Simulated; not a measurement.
# Ni10Dy2, r2SCAN: a self-consistent calculation at fixed positions

Program: an electronic-structure code (development build), plane waves with its own PAW datasets. The cell matches entry 2310274 of the Crystallography Open Database, at 1.032 times its volume per atom.

## Input

Lengths are in Å, energies in eV and positions fractional. Keys for the starting density, mixing and convergence are left out.

```yaml
crystal:
  lattice:
    - [4.92641378, 0.0, 0.0]
    - [-4.92641378, 8.53279198, 0.0]
    - [0.0, 0.0, 4.00864743]
  atoms:
    - { symbol: Ni, position: [0.3333, 0.33335, 0.0], spin: 2.0 }
    - { symbol: Ni, position: [0.3333, 0.83335, 0.0], spin: 2.0 }
    - { symbol: Ni, position: [0.6666, 0.16665, 0.0], spin: 2.0 }
    - { symbol: Ni, position: [0.6666, 0.66665, 0.0], spin: 2.0 }
    - { symbol: Dy, position: [0.0, 0.0, 0.0], spin: 5.0 }
    - { symbol: Dy, position: [0.0, 0.5, 0.0], spin: 5.0 }
    - { symbol: Ni, position: [0.5, 0.0, 0.5], spin: 2.0 }
    - { symbol: Ni, position: [0.5, 0.5, 0.5], spin: 2.0 }
    - { symbol: Ni, position: [0.5, 0.25, 0.5], spin: 2.0 }
    - { symbol: Ni, position: [0.5, 0.75, 0.5], spin: 2.0 }
    - { symbol: Ni, position: [0.0, 0.25, 0.5], spin: 2.0 }
    - { symbol: Ni, position: [0.0, 0.75, 0.5], spin: 2.0 }
kpoints:
  mp_grid: { grid: [4, 2, 5], shift: [0.0, 0.0, 0.0] }
magnetization:
  spin_polarized: true
scf:
  occupations: { method: fermi_dirac, width: 0.0944 }
hamiltonian:
  pseudopotentials: { kind: paw }
  xc: r2scan
basis:
  ecutwfc: 500
```

## Result

- Free energy: -79692.4846 eV per cell, -6641.0404 eV per atom (its zero depends on the PAW datasets)
- Energy extrapolated to zero smearing: -79692.3179 eV per cell
- Valence electrons: 220
- k-points at the start of the run: 22 (the crystal's symmetry wasn't imposed)
- Spin: collinear

Electrons near each atom are the smooth valence density's integral over a sphere (radii in Å: Ni 1.38, Dy 1.40). The spheres may overlap, only waves up to 11 Å⁻¹ are summed, and the values aren't ionic charges. The spin moments are the program's own, from other spheres that don't overlap.

| Atom | Electrons | Spin moment, μB |
|---|---|---|
| Ni 1 | 17.86 | 0.46 |
| Ni 2 | 17.86 | 0.46 |
| Ni 3 | 17.86 | 0.46 |
| Ni 4 | 17.86 | 0.46 |
| Dy 5 | 17.75 | 4.83 |
| Dy 6 | 17.75 | 4.83 |
| Ni 7 | 17.85 | 0.57 |
| Ni 8 | 17.85 | 0.57 |
| Ni 9 | 17.85 | 0.57 |
| Ni 10 | 17.85 | 0.57 |
| Ni 11 | 17.85 | 0.57 |
| Ni 12 | 17.85 | 0.57 |

Long-wave Fourier components of the smooth valence density, as its integral over the cell times exp(-iG·r), in electrons:

| h k l | d, Å | Re | Im |
|---|---|---|---|
| 1 0 0 | 4.266 | -31.5 | -0.01 |
| 1 -2 0 | 4.266 | -31.5 | -0.01 |
| 0 2 0 | 4.266 | -31.5 | 0.00 |
| 0 0 1 | 4.009 | -0.57 | 0.00 |
| 1 0 1 | 2.921 | 24.5 | -0.01 |
| 1 0 -1 | 2.921 | 24.5 | -0.01 |
| 1 -2 1 | 2.921 | 24.5 | -0.01 |
| 1 -2 -1 | 2.921 | 24.5 | -0.01 |
| 0 2 1 | 2.921 | 24.6 | 0.00 |
| 0 2 -1 | 2.921 | 24.5 | 0.00 |
| 2 -2 0 | 2.463 | 45.6 | 0.03 |
| 1 2 0 | 2.463 | 45.5 | 0.02 |
| 1 -4 0 | 2.463 | 45.5 | 0.02 |
| 2 0 0 | 2.133 | 62.4 | -0.01 |

This state isn't known to be the ground state. An open f shell has many self-consistent states, and a run often ends in a higher one.
